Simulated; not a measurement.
# Pd2Sn4, PBE: a self-consistent calculation at fixed positions

Program: an electronic-structure code (development build), plane waves with its own PAW datasets. The cell is a known structure type with other elements put in, at an estimated volume. It was generated, and needn't be a real material.

## Input

Lengths are in Å, energies in eV and positions fractional. Keys for the starting density, mixing and convergence are left out.

```yaml
crystal:
  lattice:
    - [0.0, 0.0, 5.36775935]
    - [3.47945809, -3.47945809, 2.68387917]
    - [3.47945809, 3.47945809, -2.68387917]
  atoms:
    - { symbol: Pd, position: [0.25, 0.0, 0.0] }
    - { symbol: Pd, position: [0.75, 0.0, 0.0] }
    - { symbol: Sn, position: [0.66, 0.5, 0.82] }
    - { symbol: Sn, position: [0.16, 0.18, 0.5] }
    - { symbol: Sn, position: [0.34, 0.5, 0.18] }
    - { symbol: Sn, position: [0.84, 0.82, 0.5] }
kpoints:
  mp_grid: { grid: [4, 4, 4], shift: [0.0, 0.0, 0.0] }
magnetization:
  spin_polarized: false
scf:
  occupations: { method: cold, width: 0.0124 }
  lower_state_search: "off"
hamiltonian:
  pseudopotentials: { kind: paw }
  xc: pbe
basis:
  ecutwfc: 420
```

## Result

- Free energy: -38044.4534 eV per cell, -6340.7422 eV per atom (its zero depends on the PAW datasets)
- Energy extrapolated to zero smearing: -38044.4533 eV per cell
- Valence electrons: 92
- k-points at the start of the run: 13
- Spin: not polarised

Electrons near each atom are the smooth valence density's integral over a sphere (radii in Å: Pd 1.40, Sn 1.40). The spheres may overlap, only waves up to 11 Å⁻¹ are summed, and the values aren't ionic charges.

| Atom | Electrons |
|---|---|
| Pd 1 | 17.34 |
| Pd 2 | 17.34 |
| Sn 3 | 12.18 |
| Sn 4 | 12.18 |
| Sn 5 | 12.18 |
| Sn 6 | 12.18 |

Long-wave Fourier components of the smooth valence density, as the integral over the cell of the density times exp(-iG·r), in electrons:

| h k l | d, Å | Re | Im |
|---|---|---|---|
| 0 0 1 | 4.921 | 17.6 | 0.00 |
| 0 1 0 | 4.921 | 17.6 | 0.00 |
| 0 1 1 | 3.479 | 10.4 | 0.00 |
| 0 1 -1 | 3.479 | 10.4 | 0.00 |
| 1 1 1 | 2.692 | 22.5 | 0.00 |
| 1 1 -2 | 2.692 | -22.5 | 0.00 |
| 1 2 -1 | 2.692 | 22.5 | 0.00 |
| 1 -1 -1 | 2.692 | -22.5 | 0.00 |
| 1 0 1 | 2.692 | -22.5 | 0.00 |
| 1 0 -2 | 2.692 | 22.5 | 0.00 |
| 1 2 0 | 2.692 | -22.5 | 0.00 |
| 1 -1 0 | 2.692 | 22.5 | 0.00 |
| 2 1 -1 | 2.684 | 8.20 | 0.00 |
| 0 0 2 | 2.460 | 24.2 | 0.00 |

This state isn't known to be the ground state.
